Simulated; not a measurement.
# Sr3As3Na3, r2SCAN: a self-consistent calculation at fixed positions

Program: an electronic-structure code (development build), plane waves with its own PAW datasets. The cell is strained, with displaced atoms. It was generated, and needn't be a real material.

## Input

Lengths are in Å, energies in eV and positions fractional. Keys for the starting density, mixing and convergence are left out.

```yaml
crystal:
  lattice:
    - [3.964356, 6.868731, 0.114781]
    - [-3.856359, 6.80638, 0.141938]
    - [-0.015904, 0.086802, 4.591895]
  atoms:
    - { symbol: Sr, position: [0.581433, 0.430132, 0.500198] }
    - { symbol: Sr, position: [0.437021, 0.977451, 0.508009] }
    - { symbol: Sr, position: [0.003827, 0.583886, 0.481634] }
    - { symbol: As, position: [0.007585, 0.993499, 0.505703] }
    - { symbol: As, position: [0.343612, 0.319419, 0.015438] }
    - { symbol: As, position: [0.646886, 0.684486, 0.992271] }
    - { symbol: Na, position: [0.253788, 0.738564, 0.005456] }
    - { symbol: Na, position: [0.756646, 0.001111, 0.034472] }
    - { symbol: Na, position: [0.997338, 0.235646, 0.021732] }
kpoints:
  mp_grid: { grid: [3, 3, 4], shift: [0.0, 0.5, 0.5] }
magnetization:
  spin_polarized: false
scf:
  occupations: { method: gaussian, width: 0.1149 }
  lower_state_search: "off"
hamiltonian:
  pseudopotentials: { kind: paw }
  xc: r2scan
basis:
  ecutwfc: 500
```

## Result

- Free energy: -29734.2143 eV per cell, -3303.8016 eV per atom (its zero depends on the PAW datasets)
- Energy extrapolated to zero smearing: -29734.2143 eV per cell
- Valence electrons: 102
- k-points at the start of the run: 18
- Spin: not polarised

Electrons near each atom are the smooth valence density's integral over a sphere (radii in Å: Sr 1.40, As 1.40, Na 1.40). The spheres may overlap, only waves up to 11 Å⁻¹ are summed, and the values aren't ionic charges.

| Atom | Electrons |
|---|---|
| Sr 1 | 8.00 |
| Sr 2 | 8.03 |
| Sr 3 | 7.99 |
| As 4 | 14.06 |
| As 5 | 14.07 |
| As 6 | 14.14 |
| Na 7 | 8.37 |
| Na 8 | 8.35 |
| Na 9 | 8.33 |

Long-wave Fourier components of the smooth valence density, as the integral over the cell of the density times exp(-iG·r), in electrons:

| h k l | d, Å | Re | Im |
|---|---|---|---|
| 1 0 0 | 6.835 | -0.36 | -0.40 |
| 1 1 0 | 6.833 | 3.56 | -0.39 |
| 0 1 0 | 6.741 | 4.52 | 2.44 |
| 0 0 1 | 4.589 | 15.3 | -3.53 |
| 2 1 0 | 3.964 | 23.1 | -1.94 |
| 1 -1 0 | 3.910 | 21.1 | 5.93 |
| 1 2 0 | 3.909 | 20.5 | 2.45 |
| 1 1 1 | 3.878 | -8.52 | 1.12 |
| 0 1 1 | 3.838 | -11.7 | -1.63 |
| 1 0 1 | 3.832 | -13.2 | -1.63 |
| 1 0 -1 | 3.788 | -13.2 | 0.97 |
| 0 1 -1 | 3.750 | -7.46 | -1.43 |
| 1 1 -1 | 3.745 | -13.4 | -0.15 |
| 2 0 0 | 3.417 | 8.59 | -1.36 |

This state isn't known to be the ground state.
